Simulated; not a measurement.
# Ag2Se8Pd2, r2SCAN: a self-consistent calculation at fixed positions

Program: an electronic-structure code (development build), plane waves with its own PAW datasets. The cell is a known structure type with other elements put in, at an estimated volume. It was generated, and needn't be a real material.

## Input

Lengths are in Å, energies in eV and positions fractional. Keys for the starting density, mixing and convergence are left out.

```yaml
crystal:
  lattice:
    - [0.0, 6.831986, 0.0]
    - [6.831986, 0.0, 0.0]
    - [3.415993, 3.415993, -6.380522]
  atoms:
    - { symbol: Ag, position: [0.25, 0.25, 0.5] }
    - { symbol: Ag, position: [0.75, 0.75, 0.5] }
    - { symbol: Se, position: [0.5478, 0.0478, 0.2392] }
    - { symbol: Se, position: [0.0478, 0.213, 0.2392] }
    - { symbol: Se, position: [0.213, 0.713, 0.2392] }
    - { symbol: Se, position: [0.713, 0.5478, 0.2392] }
    - { symbol: Se, position: [0.9522, 0.787, 0.7608] }
    - { symbol: Se, position: [0.4522, 0.9522, 0.7608] }
    - { symbol: Se, position: [0.287, 0.4522, 0.7608] }
    - { symbol: Se, position: [0.787, 0.287, 0.7608] }
    - { symbol: Pd, position: [0.5, 0.0, 0.0] }
    - { symbol: Pd, position: [0.0, 0.5, 0.0] }
kpoints:
  mp_grid: { grid: [3, 3, 3], shift: [0.0, 0.0, 0.5] }
magnetization:
  spin_polarized: false
scf:
  occupations: { method: fermi_dirac }
  lower_state_search: "off"
hamiltonian:
  pseudopotentials: { kind: paw }
  xc: r2scan
basis:
  ecutwfc: 500
```

## Result

- Free energy: -72997.7809 eV per cell, -6083.1484 eV per atom (its zero depends on the PAW datasets)
- Energy extrapolated to zero smearing: -72997.4947 eV per cell
- Valence electrons: 202
- k-points at the start of the run: 6
- Spin: not polarised

Electrons near each atom are the smooth valence density's integral over a sphere (radii in Å: Ag 1.40, Se 1.40, Pd 1.40). The spheres may overlap, only waves up to 11 Å⁻¹ are summed, and the values aren't ionic charges.

| Atom | Electrons |
|---|---|
| Ag 1 | 17.80 |
| Ag 2 | 17.80 |
| Se 3 | 14.94 |
| Se 4 | 14.94 |
| Se 5 | 14.94 |
| Se 6 | 14.94 |
| Se 7 | 14.94 |
| Se 8 | 14.94 |
| Se 9 | 14.94 |
| Se 10 | 14.94 |
| Pd 11 | 18.07 |
| Pd 12 | 18.07 |

Long-wave Fourier components of the smooth valence density, as its integral over the cell times exp(-iG·r), in electrons:

| h k l | d, Å | Re | Im |
|---|---|---|---|
| 0 0 1 | 6.380 | 5.90 | 0.00 |
| 1 1 1 | 4.831 | -24.6 | 0.00 |
| 1 -1 0 | 4.831 | -24.6 | 0.00 |
| 1 1 0 | 3.852 | -58.0 | 0.00 |
| 1 1 2 | 3.852 | -58.0 | 0.00 |
| 1 -1 1 | 3.852 | -58.0 | 0.00 |
| 1 -1 -1 | 3.852 | -58.0 | 0.00 |
| 0 2 1 | 3.416 | 5.43 | 0.00 |
| 2 0 1 | 3.416 | 5.43 | 0.00 |
| 0 0 2 | 3.190 | -38.6 | 0.00 |
| 0 2 0 | 3.012 | -5.03 | 0.00 |
| 2 0 0 | 3.012 | -5.03 | 0.00 |
| 0 2 2 | 3.012 | -5.03 | 0.00 |
| 2 0 2 | 3.012 | -5.03 | 0.00 |

This state isn't known to be the ground state.
